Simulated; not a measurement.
# Tb2Bi2, r2SCAN: a self-consistent calculation at fixed positions

Program: an electronic-structure code (development build), plane waves with its own PAW datasets. The cell is strained, with displaced atoms. It was generated, and needn't be a real material.

## Input

Lengths are in Å, energies in eV and positions fractional. Keys for the starting density, mixing and convergence are left out.

```yaml
crystal:
  lattice:
    - [-3.164643, 0.059025, 3.135064]
    - [3.13055, -0.03397, 3.100971]
    - [-0.092995, 6.58917, 0.025055]
  atoms:
    - { symbol: Tb, position: [0.977484, 0.018424, 0.944183] }
    - { symbol: Tb, position: [0.472379, 0.545465, 0.513348] }
    - { symbol: Bi, position: [0.983604, 0.073959, 0.481995] }
    - { symbol: Bi, position: [0.587003, 0.523067, 0.996042] }
kpoints:
  mp_grid: { grid: [4, 4, 3], shift: [0.5, 0.0, 0.5] }
magnetization:
  spin_polarized: false
scf:
  occupations: { method: fermi_dirac }
  lower_state_search: standard
hamiltonian:
  pseudopotentials: { kind: paw }
  xc: r2scan
basis:
  ecutwfc: 500
```

## Result

- Free energy: -44728.0182 eV per cell, -11182.0045 eV per atom (its zero depends on the PAW datasets)
- Energy extrapolated to zero smearing: -44727.9385 eV per cell
- Valence electrons: 68
- k-points at the start of the run: 24
- Spin: not polarised

Electrons near each atom are the smooth valence density's integral over a sphere (radii in Å: Tb 1.40, Bi 1.40). The spheres may overlap, only waves up to 11 Å⁻¹ are summed, and the values aren't ionic charges.

| Atom | Electrons |
|---|---|
| Tb 1 | 16.82 |
| Tb 2 | 16.73 |
| Bi 3 | 13.11 |
| Bi 4 | 13.13 |

Long-wave Fourier components of the smooth valence density, as its integral over the cell times exp(-iG·r), in electrons:

| h k l | d, Å | Re | Im |
|---|---|---|---|
| 0 0 1 | 6.587 | -0.86 | 6.00 |
| 1 0 0 | 4.453 | 1.64 | 6.47 |
| 0 1 0 | 4.406 | -0.53 | -0.94 |
| 1 0 1 | 3.734 | 6.95 | 10.3 |
| 0 1 -1 | 3.688 | 7.12 | -1.67 |
| 1 0 -1 | 3.646 | 7.95 | 5.93 |
| 0 1 1 | 3.637 | 6.53 | 2.78 |
| 0 0 2 | 3.293 | 38.9 | 8.31 |
| 1 -1 0 | 3.147 | 37.0 | 9.54 |
| 1 1 0 | 3.118 | 37.7 | -9.22 |
| 1 -1 1 | 2.872 | -0.11 | -5.16 |
| 1 1 1 | 2.826 | -1.91 | 3.51 |
| 1 1 -1 | 2.810 | -1.61 | -4.68 |
| 1 -1 -1 | 2.808 | 1.59 | -13.0 |

This state isn't known to be the ground state.
